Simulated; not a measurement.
# LuB2Pd3, r2SCAN: a self-consistent calculation at fixed positions

Program: an electronic-structure code (development build), plane waves with its own PAW datasets. The cell is a known structure type with other elements put in, at an estimated volume. It was generated, and needn't be a real material.

## Input

Lengths are in Å, energies in eV and positions fractional. Keys for the starting density, mixing and convergence are left out.

```yaml
crystal:
  lattice:
    - [5.224581, 0.0, 0.0]
    - [-2.61229, 4.52462, 0.0]
    - [0.0, 0.0, 3.19754]
  atoms:
    - { symbol: Lu, position: [0.0, 0.0, 0.0] }
    - { symbol: B, position: [0.3333, 0.6667, 0.0] }
    - { symbol: B, position: [0.6666, 0.3333, 0.0] }
    - { symbol: Pd, position: [0.5, 0.0, 0.5] }
    - { symbol: Pd, position: [0.5, 0.5, 0.5] }
    - { symbol: Pd, position: [0.0, 0.5, 0.5] }
kpoints:
  mp_grid: { grid: [4, 4, 6], shift: [0.0, 0.0, 0.0] }
magnetization:
  spin_polarized: false
scf:
  occupations: { method: fermi_dirac }
  lower_state_search: "off"
hamiltonian:
  pseudopotentials: { kind: paw }
  xc: r2scan
basis:
  ecutwfc: 500
```

## Result

- Free energy: -36015.9702 eV per cell, -6002.6617 eV per atom (its zero depends on the PAW datasets)
- Energy extrapolated to zero smearing: -36015.9040 eV per cell
- Valence electrons: 85
- k-points at the start of the run: 28
- Spin: not polarised

Electrons near each atom are the smooth valence density's integral over a sphere (radii in Å: Lu 1.40, B 1.15, Pd 1.40). The spheres may overlap, only waves up to 11 Å⁻¹ are summed, and the values aren't ionic charges.

| Atom | Electrons |
|---|---|
| Lu 1 | 22.88 |
| B 2 | 2.99 |
| B 3 | 2.99 |
| Pd 4 | 17.91 |
| Pd 5 | 17.91 |
| Pd 6 | 17.91 |

Long-wave Fourier components of the smooth valence density, as its integral over the cell times exp(-iG·r), in electrons:

| h k l | d, Å | Re | Im |
|---|---|---|---|
| 0 1 0 | 4.525 | 3.85 | 0.00 |
| 1 0 0 | 4.525 | 3.85 | 0.00 |
| 1 -1 0 | 4.525 | 3.85 | 0.00 |
| 0 0 1 | 3.197 | -15.9 | 0.00 |
| 1 1 0 | 2.612 | 7.39 | 0.00 |
| 1 -2 0 | 2.612 | 7.39 | 0.00 |
| 2 -1 0 | 2.612 | 7.39 | 0.00 |
| 0 1 1 | 2.611 | 24.9 | 0.00 |
| 0 1 -1 | 2.611 | 24.9 | 0.00 |
| 1 0 1 | 2.611 | 24.9 | 0.00 |
| 1 0 -1 | 2.611 | 24.9 | 0.00 |
| 1 -1 1 | 2.611 | 24.9 | 0.00 |
| 1 -1 -1 | 2.611 | 24.9 | 0.00 |
| 0 2 0 | 2.262 | 39.5 | 0.00 |

This state isn't known to be the ground state.
